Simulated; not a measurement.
# Cu6Se8P2, PBE: a self-consistent calculation at fixed positions

Program: an electronic-structure code (development build), plane waves with its own PAW datasets. The cell is a known structure type with other elements put in, then strained and with its atoms displaced. It was generated, and needn't be a real material.

## Input

Lengths are in Å, energies in eV and positions fractional. Keys for the starting density, mixing and convergence are left out.

```yaml
crystal:
  lattice:
    - [6.674797, 0.017543, -0.009671]
    - [0.020178, 7.76152, 0.035995]
    - [-0.009251, 0.029939, 6.464336]
  atoms:
    - { symbol: Cu, position: [0.169662, 0.012139, 0.476022] }
    - { symbol: Cu, position: [0.848644, 0.523184, 0.987961] }
    - { symbol: Se, position: [0.353005, 0.275243, 0.371482] }
    - { symbol: Se, position: [0.675743, 0.230057, 0.866907] }
    - { symbol: Se, position: [0.668958, 0.759208, 0.87947] }
    - { symbol: Se, position: [0.351192, 0.737834, 0.371745] }
    - { symbol: P, position: [0.805061, 0.006029, 0.003193] }
    - { symbol: P, position: [0.174039, 0.493034, 0.500795] }
    - { symbol: Cu, position: [0.314974, 0.213201, 0.979902] }
    - { symbol: Cu, position: [0.669386, 0.244224, 0.483346] }
    - { symbol: Cu, position: [0.654342, 0.742448, 0.486332] }
    - { symbol: Cu, position: [0.340232, 0.762603, 0.005827] }
    - { symbol: Se, position: [0.827438, 0.00886, 0.357263] }
    - { symbol: Se, position: [0.171893, 0.501321, 0.860763] }
    - { symbol: Se, position: [0.131762, 0.002085, 0.874533] }
    - { symbol: Se, position: [0.83655, 0.505301, 0.378517] }
kpoints:
  mp_grid: { grid: [3, 3, 3], shift: [0.5, 0.0, 0.0] }
magnetization:
  spin_polarized: false
scf:
  occupations: { method: fermi_dirac, width: 0.012 }
  lower_state_search: "off"
hamiltonian:
  pseudopotentials: { kind: paw }
  xc: pbe
basis:
  ecutwfc: 420
```

## Result

- Free energy: -85016.1888 eV per cell, -5313.5118 eV per atom (its zero depends on the PAW datasets)
- Energy extrapolated to zero smearing: -85016.1888 eV per cell
- Valence electrons: 252
- k-points at the start of the run: 14
- Spin: not polarised

Electrons near each atom are the smooth valence density's integral over a sphere (radii in Å: Cu 1.40, Se 1.40, P 1.39). The spheres may overlap, only waves up to 11 Å⁻¹ are summed, and the values aren't ionic charges.

| Atom | Electrons |
|---|---|
| Cu 1 | 18.45 |
| Cu 2 | 18.61 |
| Se 3 | 15.25 |
| Se 4 | 15.24 |
| Se 5 | 15.24 |
| Se 6 | 15.27 |
| P 7 | 4.93 |
| P 8 | 4.62 |
| Cu 9 | 18.68 |
| Cu 10 | 18.85 |
| Cu 11 | 18.84 |
| Cu 12 | 18.63 |
| Se 13 | 15.22 |
| Se 14 | 15.13 |
| Se 15 | 15.27 |
| Se 16 | 15.12 |

Long-wave Fourier components of the smooth valence density, as the integral over the cell of the density times exp(-iG·r), in electrons:

| h k l | d, Å | Re | Im |
|---|---|---|---|
| 0 1 0 | 7.761 | 4.75 | 1.17 |
| 1 0 0 | 6.675 | -13.2 | 2.10 |
| 0 0 1 | 6.464 | 0.37 | -3.32 |
| 1 1 0 | 5.074 | -3.78 | -24.3 |
| 1 -1 0 | 5.048 | 1.34 | -16.4 |
| 0 1 1 | 4.990 | -12.9 | 3.75 |
| 0 1 -1 | 4.944 | -18.0 | 6.39 |
| 1 0 -1 | 4.650 | 5.22 | -27.8 |
| 1 0 1 | 4.637 | 8.97 | -18.0 |
| 1 1 1 | 3.999 | -21.3 | -6.99 |
| 1 -1 -1 | 3.994 | -12.9 | -1.60 |
| 1 1 -1 | 3.984 | -16.3 | 3.15 |
| 1 -1 1 | 3.962 | -12.8 | -2.63 |
| 0 2 0 | 3.881 | -24.9 | -16.8 |

This state isn't known to be the ground state.
